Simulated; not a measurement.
# S6Sb2Tl2, PBE: a self-consistent calculation at fixed positions

Program: an electronic-structure code (development build), plane waves with its own PAW datasets. The cell is a known structure type with other elements put in, at an estimated volume. It was generated, and needn't be a real material.

## Input

Lengths are in Å, energies in eV and positions fractional. Keys for the starting density, mixing and convergence are left out.

```yaml
crystal:
  lattice:
    - [0.0, 7.06563, 0.0]
    - [4.065915, -3.532815, 4.623108]
    - [4.065915, 3.532815, -4.623108]
  atoms:
    - { symbol: S, position: [0.5, 0.3051, 0.3051] }
    - { symbol: S, position: [0.5, 0.6949, 0.6949] }
    - { symbol: Sb, position: [0.3372, 0.3372, 0.6628] }
    - { symbol: Sb, position: [0.6628, 0.6628, 0.3372] }
    - { symbol: Tl, position: [0.0, 0.7351, 0.7351] }
    - { symbol: Tl, position: [0.0, 0.2649, 0.2649] }
    - { symbol: S, position: [0.4647, 0.222, 0.778] }
    - { symbol: S, position: [0.9793, 0.222, 0.778] }
    - { symbol: S, position: [0.5353, 0.778, 0.222] }
    - { symbol: S, position: [0.0207, 0.778, 0.222] }
kpoints:
  mp_grid: { grid: [3, 3, 3], shift: [0.0, 0.5, 0.5] }
magnetization:
  spin_polarized: false
scf:
  occupations: { method: gaussian, width: 0.0171 }
  lower_state_search: "off"
hamiltonian:
  pseudopotentials: { kind: paw }
  xc: pbe
basis:
  ecutwfc: 420
```

## Result

- Free energy: -41264.1255 eV per cell, -4126.4126 eV per atom (its zero depends on the PAW datasets)
- Energy extrapolated to zero smearing: -41264.1255 eV per cell
- Valence electrons: 92
- k-points at the start of the run: 8
- Spin: not polarised

Electrons near each atom are the smooth valence density's integral over a sphere (radii in Å: S 1.32, Sb 1.40, Tl 1.40). The spheres may overlap, only waves up to 11 Å⁻¹ are summed, and the values aren't ionic charges.

| Atom | Electrons |
|---|---|
| S 1 | 5.74 |
| S 2 | 5.74 |
| Sb 3 | 14.39 |
| Sb 4 | 14.39 |
| Tl 5 | 11.10 |
| Tl 6 | 11.10 |
| S 7 | 5.65 |
| S 8 | 5.65 |
| S 9 | 5.65 |
| S 10 | 5.65 |

Long-wave Fourier components of the smooth valence density, as its integral over the cell times exp(-iG·r), in electrons:

| h k l | d, Å | Re | Im |
|---|---|---|---|
| 0 0 1 | 6.106 | -15.1 | 0.00 |
| 0 1 0 | 6.106 | -15.1 | 0.00 |
| 1 0 0 | 5.614 | -1.24 | 0.00 |
| 1 -1 1 | 5.614 | -1.24 | 0.00 |
| 1 0 1 | 5.334 | 26.5 | 0.00 |
| 1 -1 0 | 5.334 | 26.5 | 0.00 |
| 0 1 -1 | 4.623 | 0.95 | 0.00 |
| 0 1 1 | 4.066 | 13.9 | 0.00 |
| 2 -1 1 | 3.533 | 28.7 | 0.00 |
| 1 0 -1 | 3.493 | -8.81 | 0.00 |
| 1 1 0 | 3.493 | -8.81 | 0.00 |
| 1 -2 1 | 3.493 | -8.81 | 0.00 |
| 1 -1 2 | 3.493 | -8.81 | 0.00 |
| 1 0 2 | 3.293 | -19.9 | 0.00 |

This state isn't known to be the ground state.
